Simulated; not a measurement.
# TbPd2Si2, PBE +U: a self-consistent calculation at fixed positions

Program: an electronic-structure code (development build), plane waves with its own PAW datasets. The cell is strained, with displaced atoms. It was generated, and needn't be a real material.

## Input

Lengths are in Å, energies in eV and positions fractional. Keys for the starting density, mixing and convergence are left out.

```yaml
crystal:
  lattice:
    - [0.017066, 4.212855, 0.09306]
    - [4.102535, 0.017066, 0.033438]
    - [2.019062, 2.001584, -4.847723]
  atoms:
    - { symbol: Tb, position: [0.950267, 0.020276, 0.979442], spin: 6.0 }
    - { symbol: Pd, position: [0.809318, 0.208919, 0.477144], spin: 1.0 }
    - { symbol: Pd, position: [0.213055, 0.814435, 0.548757], spin: 1.0 }
    - { symbol: Si, position: [0.338236, 0.369904, 0.260502] }
    - { symbol: Si, position: [0.616506, 0.625105, 0.829902] }
kpoints:
  mp_grid: { grid: [5, 5, 4], shift: [0.0, 0.0, 0.5] }
magnetization:
  spin_polarized: true
scf:
  occupations: { method: gaussian, width: 0.0105 }
hamiltonian:
  pseudopotentials: { kind: paw }
  xc: pbe
  hubbard:
    projectors: all-electron-ortho-atomic
    sites: [{ species: Tb, l: f, u_eff: 2.14 }]
basis:
  ecutwfc: 420
```

## Result

- Free energy: -25162.6588 eV per cell, -5032.5318 eV per atom (its zero depends on the PAW datasets)
- Energy extrapolated to zero smearing: -25162.6587 eV per cell
- Valence electrons: 63
- k-points at the start of the run: 50
- Spin: collinear
- Total spin moment of the cell: about 6.1 μB

Electrons near each atom are the smooth valence density's integral over a sphere (radii in Å: Tb 1.40, Pd 1.40, Si 1.40). The spheres may overlap, only waves up to 11 Å⁻¹ are summed, and the values aren't ionic charges. The spin moments are the program's own, from other spheres that don't overlap.

| Atom | Electrons | Spin moment, μB |
|---|---|---|
| Tb 1 | 16.83 | 5.95 |
| Pd 2 | 17.79 | 0.01 |
| Pd 3 | 17.76 | 0.01 |
| Si 4 | 4.23 | -0.01 |
| Si 5 | 3.84 | -0.01 |

Eigenvalues of the Hubbard occupation matrices (spin up; spin down):

- Tb 1 4f: 1.00 1.00 1.00 1.00 1.00 1.00 1.00; 0.01 0.01 0.01 0.02 0.02 0.04 0.99

Long-wave Fourier components of the smooth valence density, as its integral over the cell times exp(-iG·r), in electrons:

| h k l | d, Å | Re | Im |
|---|---|---|---|
| 0 0 1 | 4.907 | -13.2 | 4.06 |
| 1 0 0 | 3.933 | 18.9 | 3.33 |
| 1 0 1 | 3.807 | 6.81 | 6.59 |
| 0 1 0 | 3.807 | 19.7 | -2.40 |
| 0 1 1 | 3.763 | -3.78 | 3.07 |
| 1 1 1 | 2.949 | -8.97 | 8.28 |
| 1 -1 0 | 2.927 | -6.15 | 4.99 |
| 1 0 -1 | 2.641 | 0.34 | 2.12 |
| 0 1 -1 | 2.578 | 8.20 | -2.38 |
| 1 1 0 | 2.577 | 29.8 | -1.13 |
| 0 1 2 | 2.538 | 23.7 | -2.17 |
| 1 -1 -1 | 2.536 | 22.5 | 4.19 |
| 1 0 2 | 2.528 | 5.61 | 5.96 |
| 1 -1 1 | 2.492 | 26.4 | 3.79 |

This state isn't known to be the ground state. An open f shell has many self-consistent states, and a run often ends in a higher one.
